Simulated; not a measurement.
# Sb2NdNi2, PBE: a self-consistent calculation at fixed positions

Program: an electronic-structure code (development build), plane waves with its own PAW datasets. The cell is strained, with displaced atoms. It was generated, and needn't be a real material.

## Input

Lengths are in Å, energies in eV and positions fractional. Keys for the starting density, mixing and convergence are left out.

```yaml
crystal:
  lattice:
    - [0.010729, 4.393555, -0.030669]
    - [4.379708, 0.010729, 0.001543]
    - [2.19344, 2.237506, -5.05159]
  atoms:
    - { symbol: Sb, position: [0.39387, 0.391546, 0.233041] }
    - { symbol: Sb, position: [0.628542, 0.651493, 0.792586] }
    - { symbol: Nd, position: [0.89415, 0.021375, 0.059527] }
    - { symbol: Ni, position: [0.686637, 0.234035, 0.519638] }
    - { symbol: Ni, position: [0.244919, 0.723539, 0.498403] }
kpoints:
  mp_grid: { grid: [5, 5, 4], shift: [0.5, 0.0, 0.0] }
magnetization:
  spin_polarized: false
scf:
  occupations: { method: fermi_dirac }
  lower_state_search: "off"
hamiltonian:
  pseudopotentials: { kind: paw }
  xc: pbe
basis:
  ecutwfc: 420
```

## Result

- Free energy: -31976.9517 eV per cell, -6395.3903 eV per atom (its zero depends on the PAW datasets)
- Energy extrapolated to zero smearing: -31976.6381 eV per cell
- Valence electrons: 80
- k-points at the start of the run: 51
- Spin: not polarised

Electrons near each atom are the smooth valence density's integral over a sphere (radii in Å: Sb 1.40, Nd 1.40, Ni 1.38). The spheres may overlap, only waves up to 11 Å⁻¹ are summed, and the values aren't ionic charges.

| Atom | Electrons |
|---|---|
| Sb 1 | 13.77 |
| Sb 2 | 13.69 |
| Nd 3 | 11.63 |
| Ni 4 | 17.72 |
| Ni 5 | 17.69 |

Long-wave Fourier components of the smooth valence density, as its integral over the cell times exp(-iG·r), in electrons:

| h k l | d, Å | Re | Im |
|---|---|---|---|
| 0 0 1 | 5.037 | -18.2 | -2.33 |
| 1 0 1 | 4.048 | -5.19 | 5.81 |
| 0 1 0 | 4.018 | -6.98 | 0.66 |
| 0 1 1 | 4.015 | -7.16 | -0.18 |
| 1 0 0 | 4.006 | -14.6 | 5.46 |
| 1 1 1 | 3.109 | -2.48 | -12.0 |
| 1 -1 0 | 3.094 | -4.22 | 3.88 |
| 1 0 2 | 2.686 | 11.2 | -2.20 |
| 0 1 -1 | 2.666 | 13.9 | 0.64 |
| 0 1 2 | 2.664 | 4.86 | -6.10 |
| 1 1 2 | 2.657 | 35.5 | 2.83 |
| 1 0 -1 | 2.650 | 17.1 | 6.52 |
| 1 -1 1 | 2.649 | 32.0 | 2.89 |
| 1 1 0 | 2.635 | 28.6 | 11.3 |

This state isn't known to be the ground state.
